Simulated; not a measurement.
# Cl2O2Tm2, r2SCAN: a self-consistent calculation at fixed positions

Program: an electronic-structure code (development build), plane waves with its own PAW datasets. The cell is a known structure type with other elements put in, at an estimated volume. It was generated, and needn't be a real material.

## Input

Lengths are in Å, energies in eV and positions fractional. Keys for the starting density, mixing and convergence are left out.

```yaml
crystal:
  lattice:
    - [3.881155, 0.0, 0.0]
    - [0.0, 3.881155, 0.0]
    - [0.0, 0.0, 6.578557]
  atoms:
    - { symbol: Cl, position: [0.0, 0.5, 0.635] }
    - { symbol: Cl, position: [0.5, 0.0, 0.365] }
    - { symbol: O, position: [0.0, 0.0, 0.0] }
    - { symbol: O, position: [0.5, 0.5, 0.0] }
    - { symbol: Tm, position: [0.0, 0.5, 0.18] }
    - { symbol: Tm, position: [0.5, 0.0, 0.82] }
kpoints:
  mp_grid: { grid: [5, 5, 3], shift: [0.5, 0.5, 0.0] }
magnetization:
  spin_polarized: false
scf:
  occupations: { method: fermi_dirac }
  lower_state_search: standard
hamiltonian:
  pseudopotentials: { kind: paw }
  xc: r2scan
basis:
  ecutwfc: 500
```

## Result

- Free energy: -29160.5250 eV per cell, -4860.0875 eV per atom (its zero depends on the PAW datasets)
- Energy extrapolated to zero smearing: -29160.1980 eV per cell
- Valence electrons: 72
- k-points at the start of the run: 12
- Spin: not polarised

Electrons near each atom are the smooth valence density's integral over a sphere (radii in Å: Cl 1.28, O 0.95, Tm 1.40). The spheres may overlap, only waves up to 11 Å⁻¹ are summed, and the values aren't ionic charges.

| Atom | Electrons |
|---|---|
| Cl 1 | 6.30 |
| Cl 2 | 6.30 |
| O 3 | 5.72 |
| O 4 | 5.72 |
| Tm 5 | 20.82 |
| Tm 6 | 20.82 |

Long-wave Fourier components of the smooth valence density, as its integral over the cell times exp(-iG·r), in electrons:

| h k l | d, Å | Re | Im |
|---|---|---|---|
| 0 0 1 | 6.579 | 21.1 | 0.00 |
| 0 1 1 | 3.343 | 0.00 | 23.9 |
| 0 1 -1 | 3.343 | 0.00 | -23.9 |
| 1 0 1 | 3.343 | 0.00 | -23.9 |
| 1 0 -1 | 3.343 | 0.00 | 23.9 |
| 0 0 2 | 3.289 | -12.3 | 0.00 |
| 1 1 0 | 2.744 | -27.3 | 0.00 |
| 1 -1 0 | 2.744 | -27.3 | 0.00 |
| 1 1 1 | 2.533 | -0.44 | 0.00 |
| 1 1 -1 | 2.533 | -0.44 | 0.00 |
| 1 -1 1 | 2.533 | -0.44 | 0.00 |
| 1 -1 -1 | 2.533 | -0.44 | 0.00 |
| 0 1 2 | 2.509 | 0.00 | 26.8 |
| 0 1 -2 | 2.509 | 0.00 | -26.8 |

This state isn't known to be the ground state.
